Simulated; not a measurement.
# Cs2PtS2, a composed functional: a self-consistent calculation at fixed positions

Program: an electronic-structure code (development build), plane waves with its own PAW datasets. The cell is a known structure type with other elements put in, then strained and with its atoms displaced. It was generated, and needn't be a real material.

## Input

Lengths are in Å, energies in eV and positions fractional. Keys for the starting density, mixing and convergence are left out.

```yaml
crystal:
  lattice:
    - [0.089694, -0.057163, 3.759527]
    - [4.888365, -3.584422, 2.053183]
    - [4.920482, 3.745633, -1.819079]
  atoms:
    - { symbol: Cs, position: [0.492718, 0.674367, 0.701458] }
    - { symbol: Cs, position: [0.516931, 0.288406, 0.315353] }
    - { symbol: Pt, position: [0.99507, 0.990625, 0.003405] }
    - { symbol: S, position: [0.677248, 0.7879, 0.208833] }
    - { symbol: S, position: [0.255699, 0.224673, 0.80017] }
kpoints:
  mp_grid: { grid: [6, 3, 3], shift: [0.5, 0.0, 0.0] }
magnetization:
  spin_polarized: false
scf:
  occupations: { method: fermi_dirac }
  lower_state_search: "off"
hamiltonian:
  pseudopotentials: { kind: paw }
  xc: { exchange: r2scan, correlation: pbe }
basis:
  ecutwfc: 500
```

## Result

- Free energy: -25722.7107 eV per cell, -5144.5421 eV per atom (its zero depends on the PAW datasets)
- Energy extrapolated to zero smearing: -25722.7106 eV per cell
- Valence electrons: 48
- k-points at the start of the run: 27
- Spin: not polarised

Electrons near each atom are the smooth valence density's integral over a sphere (radii in Å: Cs 1.40, Pt 1.40, S 1.32). The spheres may overlap, only waves up to 11 Å⁻¹ are summed, and the values aren't ionic charges.

| Atom | Electrons |
|---|---|
| Cs 1 | 6.74 |
| Cs 2 | 6.74 |
| Pt 3 | 17.06 |
| S 4 | 5.49 |
| S 5 | 5.43 |

Long-wave Fourier components of the smooth valence density, as its integral over the cell times exp(-iG·r), in electrons:

| h k l | d, Å | Re | Im |
|---|---|---|---|
| 0 0 1 | 5.935 | 13.9 | -0.17 |
| 0 1 0 | 5.743 | 13.0 | 0.31 |
| 0 1 1 | 4.898 | 15.1 | -0.60 |
| 0 1 -1 | 3.634 | 14.5 | 2.47 |
| 1 1 0 | 3.564 | 8.98 | 0.24 |
| 1 0 -1 | 3.451 | 7.85 | -0.91 |
| 1 1 -1 | 3.380 | 3.24 | 0.03 |
| 1 0 0 | 3.293 | 3.36 | 0.28 |
| 0 1 2 | 3.017 | 17.9 | 0.03 |
| 0 0 2 | 2.967 | 2.00 | 0.24 |
| 0 2 1 | 2.941 | 15.9 | 1.82 |
| 0 2 0 | 2.872 | 1.86 | 0.65 |
| 1 2 0 | 2.819 | 13.1 | 2.19 |
| 1 1 1 | 2.810 | 12.3 | 0.62 |

This state isn't known to be the ground state.
